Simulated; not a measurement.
# Bi2Se4Sn, a composed functional: a self-consistent calculation at fixed positions

Program: an electronic-structure code (development build), plane waves with its own PAW datasets. The cell is a known structure type with other elements put in, then strained and with its atoms displaced. It was generated, and needn't be a real material.

## Input

Lengths are in Å, energies in eV and positions fractional. Keys for the starting density, mixing and convergence are left out.

```yaml
crystal:
  lattice:
    - [0.062247, 5.721562, 0.053705]
    - [5.698299, 0.062247, -0.013859]
    - [2.894135, 2.838186, -5.578549]
  atoms:
    - { symbol: Bi, position: [0.501559, 0.508637, 0.003393] }
    - { symbol: Bi, position: [0.225428, 0.744087, 0.516749] }
    - { symbol: Se, position: [0.900976, 0.305894, 0.803637] }
    - { symbol: Se, position: [0.698804, 0.633132, 0.226724] }
    - { symbol: Se, position: [0.36519, 0.923173, 0.76668] }
    - { symbol: Se, position: [0.111746, 0.100754, 0.228357] }
    - { symbol: Sn, position: [0.757033, 0.250642, 0.510026] }
kpoints:
  mp_grid: { grid: [4, 4, 3], shift: [0.5, 0.5, 0.0] }
magnetization:
  spin_polarized: false
scf:
  occupations: { method: fermi_dirac }
  lower_state_search: "off"
hamiltonian:
  pseudopotentials: { kind: paw }
  xc: { exchange: b88, correlation: lda }
basis:
  ecutwfc: 420
```

## Result

- Free energy: -53249.8150 eV per cell, -7607.1164 eV per atom (its zero depends on the PAW datasets)
- Energy extrapolated to zero smearing: -53249.7580 eV per cell
- Valence electrons: 108
- k-points at the start of the run: 24
- Spin: not polarised

Electrons near each atom are the smooth valence density's integral over a sphere (radii in Å: Bi 1.40, Se 1.40, Sn 1.40). The spheres may overlap, only waves up to 11 Å⁻¹ are summed, and the values aren't ionic charges.

| Atom | Electrons |
|---|---|
| Bi 1 | 13.02 |
| Bi 2 | 13.02 |
| Se 3 | 15.18 |
| Se 4 | 15.28 |
| Se 5 | 15.29 |
| Se 6 | 15.26 |
| Sn 7 | 12.56 |

Long-wave Fourier components of the smooth valence density, as the integral over the cell of the density times exp(-iG·r), in electrons:

| h k l | d, Å | Re | Im |
|---|---|---|---|
| 0 0 1 | 5.598 | -1.35 | 1.15 |
| 1 0 0 | 5.133 | -1.00 | 1.71 |
| 0 1 1 | 5.088 | -3.74 | 3.07 |
| 0 1 0 | 5.067 | -2.64 | -3.42 |
| 1 0 1 | 5.055 | -2.90 | -1.54 |
| 1 1 1 | 4.081 | -9.10 | -5.86 |
| 1 -1 0 | 3.993 | -7.96 | -3.69 |
| 1 1 0 | 3.313 | 23.4 | -43.3 |
| 1 1 2 | 3.283 | 32.4 | 39.9 |
| 1 -1 -1 | 3.277 | 32.0 | 45.3 |
| 1 -1 1 | 3.225 | 17.1 | -41.1 |
| 1 0 -1 | 3.153 | -12.9 | 5.16 |
| 0 1 2 | 3.129 | -9.97 | 1.47 |
| 0 1 -1 | 3.114 | -14.1 | -6.86 |

This state isn't known to be the ground state.
